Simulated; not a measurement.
# BAs, a composed functional: a self-consistent calculation at fixed positions

Program: an electronic-structure code (development build), plane waves with its own PAW datasets. The cell is a known structure type with other elements put in, at an estimated volume, with no exact symmetry. It was generated, and needn't be a real material.

## Input

Lengths are in Å, energies in eV and positions fractional. Keys for the starting density, mixing and convergence are left out.

```yaml
crystal:
  lattice:
    - [0.05459258, 2.39677646, 2.44390362]
    - [2.43581715, 0.02572238, 2.47277481]
    - [2.44255356, 2.43238307, 0.01898597]
  atoms:
    - { symbol: B, position: [0.001328, 0.978915, 0.998054] }
    - { symbol: As, position: [0.544773, 0.472495, 0.511823] }
kpoints:
  mp_grid: { grid: [7, 6, 6], shift: [0.5, 0.5, 0.0] }
magnetization:
  spin_polarized: false
scf:
  occupations: { method: gaussian, width: 0.1429 }
  lower_state_search: "off"
hamiltonian:
  pseudopotentials: { kind: paw }
  xc:
    exchange: { pbe: { weight: 1.0, kappa: 0.699, mu: 0.275 } }
    correlation: lyp
basis:
  ecutwfc: 420
```

## Result

- Free energy: -5035.3724 eV per cell, -2517.6862 eV per atom (its zero depends on the PAW datasets)
- Energy extrapolated to zero smearing: -5035.3658 eV per cell
- Valence electrons: 18
- k-points at the start of the run: 126
- Spin: not polarised

Electrons near each atom are the smooth valence density's integral over a sphere (radii in Å: B 1.15, As 1.40). The spheres may overlap, only waves up to 11 Å⁻¹ are summed, and the values aren't ionic charges.

| Atom | Electrons |
|---|---|
| B 1 | 2.52 |
| As 2 | 14.02 |

Long-wave Fourier components of the smooth valence density, as its integral over the cell times exp(-iG·r), in electrons:

| h k l | d, Å | Re | Im |
|---|---|---|---|
| 1 1 1 | 2.833 | -8.28 | 1.95 |
| 0 0 1 | 2.804 | -8.35 | 0.73 |
| 0 1 0 | 2.793 | -8.23 | -1.49 |
| 1 0 0 | 2.749 | -7.92 | 2.63 |
| 1 1 0 | 2.449 | 9.47 | -0.81 |
| 0 1 1 | 2.411 | 9.33 | 0.97 |
| 1 0 1 | 2.401 | 8.81 | -2.93 |
| 1 2 1 | 1.735 | 6.30 | 0.00 |
| 1 1 2 | 1.724 | 6.04 | -1.50 |
| 0 1 -1 | 1.718 | 6.02 | 1.49 |
| 2 1 1 | 1.710 | 5.57 | -2.65 |
| 1 0 -1 | 1.701 | 6.03 | -1.23 |
| 1 -1 0 | 1.680 | 5.43 | -2.59 |
| 2 2 1 | 1.482 | -4.77 | 1.47 |

This state isn't known to be the ground state.
